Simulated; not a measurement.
# F11Hf2VNa, PBE: a self-consistent calculation at fixed positions

Program: an electronic-structure code (development build), plane waves with its own PAW datasets. The cell matches entry 1532199 of the Crystallography Open Database, at 0.997 times its volume per atom.

## Input

Lengths are in Å, energies in eV and positions fractional. Keys for the starting density, mixing and convergence are left out.

```yaml
crystal:
  lattice:
    - [4.547594, 3.375858, 0.0]
    - [4.547594, -3.375858, 0.0]
    - [3.399703, 0.0, -6.939654]
  atoms:
    - { symbol: F, position: [0.26589, 0.26589, 0.89111] }
    - { symbol: F, position: [0.73411, 0.73411, 0.10889] }
    - { symbol: Hf, position: [0.50282, 0.50282, 0.7662] }
    - { symbol: Hf, position: [0.49718, 0.49718, 0.2338] }
    - { symbol: V, position: [0.0, 0.0, 0.5] }
    - { symbol: F, position: [0.5, 0.5, 0.5] }
    - { symbol: F, position: [0.22143, 0.80249, 0.69197] }
    - { symbol: F, position: [0.19751, 0.77857, 0.30803] }
    - { symbol: F, position: [0.77857, 0.19751, 0.30803] }
    - { symbol: F, position: [0.80249, 0.22143, 0.69197] }
    - { symbol: F, position: [0.33117, 0.66883, 0.0] }
    - { symbol: F, position: [0.66883, 0.33117, 0.0] }
    - { symbol: Na, position: [0.0, 0.0, 0.0] }
    - { symbol: F, position: [0.25288, 0.25288, 0.35132] }
    - { symbol: F, position: [0.74712, 0.74712, 0.64868] }
kpoints:
  mp_grid: { grid: [4, 4, 3], shift: [0.5, 0.5, 0.5] }
magnetization:
  spin_polarized: false
scf:
  occupations: { method: fermi_dirac }
  lower_state_search: "off"
hamiltonian:
  pseudopotentials: { kind: paw }
  xc: pbe
basis:
  ecutwfc: 420
```

## Result

- Free energy: -44752.2786 eV per cell, -2983.4852 eV per atom (its zero depends on the PAW datasets)
- Energy extrapolated to zero smearing: -44752.0799 eV per cell
- Valence electrons: 151
- k-points at the start of the run: 16
- Spin: not polarised

Electrons near each atom are the smooth valence density's integral over a sphere (radii in Å: F 0.96, Hf 1.40, V 1.40, Na 1.40). The spheres may overlap, only waves up to 11 Å⁻¹ are summed, and the values aren't ionic charges.

| Atom | Electrons |
|---|---|
| F 1 | 6.76 |
| F 2 | 6.76 |
| Hf 3 | 24.49 |
| Hf 4 | 24.49 |
| V 5 | 12.18 |
| F 6 | 6.79 |
| F 7 | 6.76 |
| F 8 | 6.76 |
| F 9 | 6.76 |
| F 10 | 6.76 |
| F 11 | 6.79 |
| F 12 | 6.79 |
| Na 13 | 8.42 |
| F 14 | 6.76 |
| F 15 | 6.76 |

Long-wave Fourier components of the smooth valence density, as its integral over the cell times exp(-iG·r), in electrons:

| h k l | d, Å | Re | Im |
|---|---|---|---|
| 0 0 1 | 6.940 | 1.01 | 0.00 |
| 1 0 0 | 5.204 | -33.1 | 0.00 |
| 0 1 0 | 5.204 | -33.1 | 0.00 |
| 0 1 1 | 4.870 | -12.7 | 0.00 |
| 1 0 1 | 4.870 | -12.7 | 0.00 |
| 1 1 1 | 4.487 | 0.61 | 0.00 |
| 1 1 0 | 4.084 | 76.0 | 0.00 |
| 0 1 -1 | 3.696 | -6.63 | 0.00 |
| 1 0 -1 | 3.696 | -6.63 | 0.00 |
| 1 1 2 | 3.515 | -24.2 | 0.00 |
| 0 0 2 | 3.470 | -21.6 | 0.00 |
| 1 -1 0 | 3.376 | 55.5 | 0.00 |
| 1 0 2 | 3.353 | 58.0 | 0.00 |
| 0 1 2 | 3.353 | 58.0 | 0.00 |

This state isn't known to be the ground state.
